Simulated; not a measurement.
# Ni2B2Hf, a composed functional: a self-consistent calculation at fixed positions

Program: an electronic-structure code (development build), plane waves with its own PAW datasets. The cell is a known structure type with other elements put in, then strained and with its atoms displaced. It was generated, and needn't be a real material.

## Input

Lengths are in Å, energies in eV and positions fractional. Keys for the starting density, mixing and convergence are left out.

```yaml
crystal:
  lattice:
    - [-0.020576, 3.419801, 0.105749]
    - [3.46938, -0.020576, 0.047072]
    - [1.663674, 1.563185, -4.262157]
  atoms:
    - { symbol: Ni, position: [0.762069, 0.255645, 0.492929] }
    - { symbol: Ni, position: [0.263453, 0.747729, 0.488614] }
    - { symbol: B, position: [0.377102, 0.367559, 0.258336] }
    - { symbol: B, position: [0.632932, 0.625261, 0.742704] }
    - { symbol: Hf, position: [0.002269, 0.006685, 0.992542] }
kpoints:
  mp_grid: { grid: [3, 3, 3], shift: [0, 0, 0] }
magnetization:
  spin_polarized: false
scf:
  occupations: { method: fermi_dirac }
hamiltonian:
  pseudopotentials: { kind: paw }
  xc:
    exchange: pbe
    correlation: pbe
    exx: [{ coeff: 0.365, omega: 0.768 }, { coeff: 0.07 }]
basis:
  ecutwfc: 420
```

## Result

The hybrid ran on the mesh above. Its free energy and density were then corrected to a 6×6×4 mesh, by adding the change that a PBE run showed between the two meshes.

- Free energy: -27709.4614 eV per cell, -5541.8923 eV per atom (its zero depends on the PAW datasets)
- Valence electrons: 68
- k-points at the start of the run: 14
- Spin: not polarised

Electrons near each atom are the smooth valence density's integral over a sphere (radii in Å: Ni 1.38, B 1.15, Hf 1.40). The spheres may overlap, only waves up to 11 Å⁻¹ are summed, and the values aren't ionic charges.

| Atom | Electrons |
|---|---|
| Ni 1 | 18.78 |
| Ni 2 | 18.78 |
| B 3 | 3.09 |
| B 4 | 3.01 |
| Hf 5 | 24.00 |

Long-wave Fourier components of the smooth valence density, as its integral over the cell times exp(-iG·r), in electrons:

| h k l | d, Å | Re | Im |
|---|---|---|---|
| 0 0 1 | 4.331 | -10.5 | -0.83 |
| 0 1 0 | 3.251 | 15.4 | -0.81 |
| 1 0 0 | 3.247 | 16.0 | -0.17 |
| 0 1 1 | 3.189 | 17.0 | 0.09 |
| 1 0 1 | 3.111 | 15.5 | 0.66 |
| 1 -1 0 | 2.450 | -7.74 | 2.01 |
| 1 1 1 | 2.417 | -7.81 | 0.64 |
| 1 0 -1 | 2.276 | 15.5 | -0.94 |
| 0 1 -1 | 2.250 | 15.1 | -1.21 |
| 0 1 2 | 2.189 | 13.2 | 0.58 |
| 1 1 0 | 2.171 | 35.5 | -2.78 |
| 0 0 2 | 2.166 | 34.0 | 3.84 |
| 1 -1 -1 | 2.155 | 35.2 | -3.08 |
| 1 0 2 | 2.140 | 14.4 | 1.02 |

This state isn't known to be the ground state.
